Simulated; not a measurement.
# Ga2N2, a composed functional: a self-consistent calculation at fixed positions

Program: an electronic-structure code (development build), plane waves with its own PAW datasets. The cell is strained, with displaced atoms. It was generated, and needn't be a real material.

## Input

Lengths are in Å, energies in eV and positions fractional. Keys for the starting density, mixing and convergence are left out.

```yaml
crystal:
  lattice:
    - [1.554513, 2.669448, -0.001645]
    - [-1.54671, 2.664943, -0.002574]
    - [0.001508, -0.003957, 5.041508]
  atoms:
    - { symbol: Ga, position: [0.346987, 0.327236, 0.983877] }
    - { symbol: Ga, position: [0.696164, 0.6385, 0.501994] }
    - { symbol: "N", position: [0.357371, 0.294268, 0.393704] }
    - { symbol: "N", position: [0.632052, 0.711076, 0.930934] }
kpoints:
  mp_grid: { grid: [4, 4, 2], shift: [0, 0, 0] }
magnetization:
  spin_polarized: false
scf:
  occupations: { method: fermi_dirac }
hamiltonian:
  pseudopotentials: { kind: paw }
  xc: { exchange: pbe, correlation: pbe, exx: { coeff: 0.42 } }
basis:
  ecutwfc: 420
```

## Result

The hybrid ran on the mesh above. Its free energy and density were then corrected to a 7×7×4 mesh, by adding the change that a PBE run showed between the two meshes.

- Free energy: -8336.7770 eV per cell, -2084.1943 eV per atom (its zero depends on the PAW datasets)
- Valence electrons: 36
- k-points at the start of the run: 20
- Spin: not polarised

Electrons near each atom are the smooth valence density's integral over a sphere (radii in Å: Ga 1.40, N 1.02). The spheres may overlap, only waves up to 11 Å⁻¹ are summed, and the values aren't ionic charges.

| Atom | Electrons |
|---|---|
| Ga 1 | 13.69 |
| Ga 2 | 13.17 |
| N 3 | 5.17 |
| N 4 | 5.32 |

Long-wave Fourier components of the smooth valence density, as its integral over the cell times exp(-iG·r), in electrons:

| h k l | d, Å | Re | Im |
|---|---|---|---|
| 0 0 1 | 5.042 | 0.48 | 0.33 |
| 1 0 0 | 2.684 | -11.9 | 0.91 |
| 0 1 0 | 2.678 | -11.1 | -0.96 |
| 1 1 0 | 2.667 | -11.9 | 0.15 |
| 0 0 2 | 2.521 | 18.9 | 6.70 |
| 1 0 -1 | 2.370 | -0.57 | -10.1 |
| 1 0 1 | 2.369 | -3.89 | -10.5 |
| 0 1 -1 | 2.366 | 3.59 | -8.14 |
| 0 1 1 | 2.364 | -0.77 | -8.64 |
| 1 1 -1 | 2.359 | -1.49 | 9.95 |
| 1 1 1 | 2.356 | 2.02 | 9.78 |
| 1 0 -2 | 1.838 | -8.50 | 4.13 |
| 1 0 2 | 1.837 | -5.34 | -1.22 |
| 0 1 -2 | 1.837 | -9.27 | 1.33 |

This state isn't known to be the ground state.
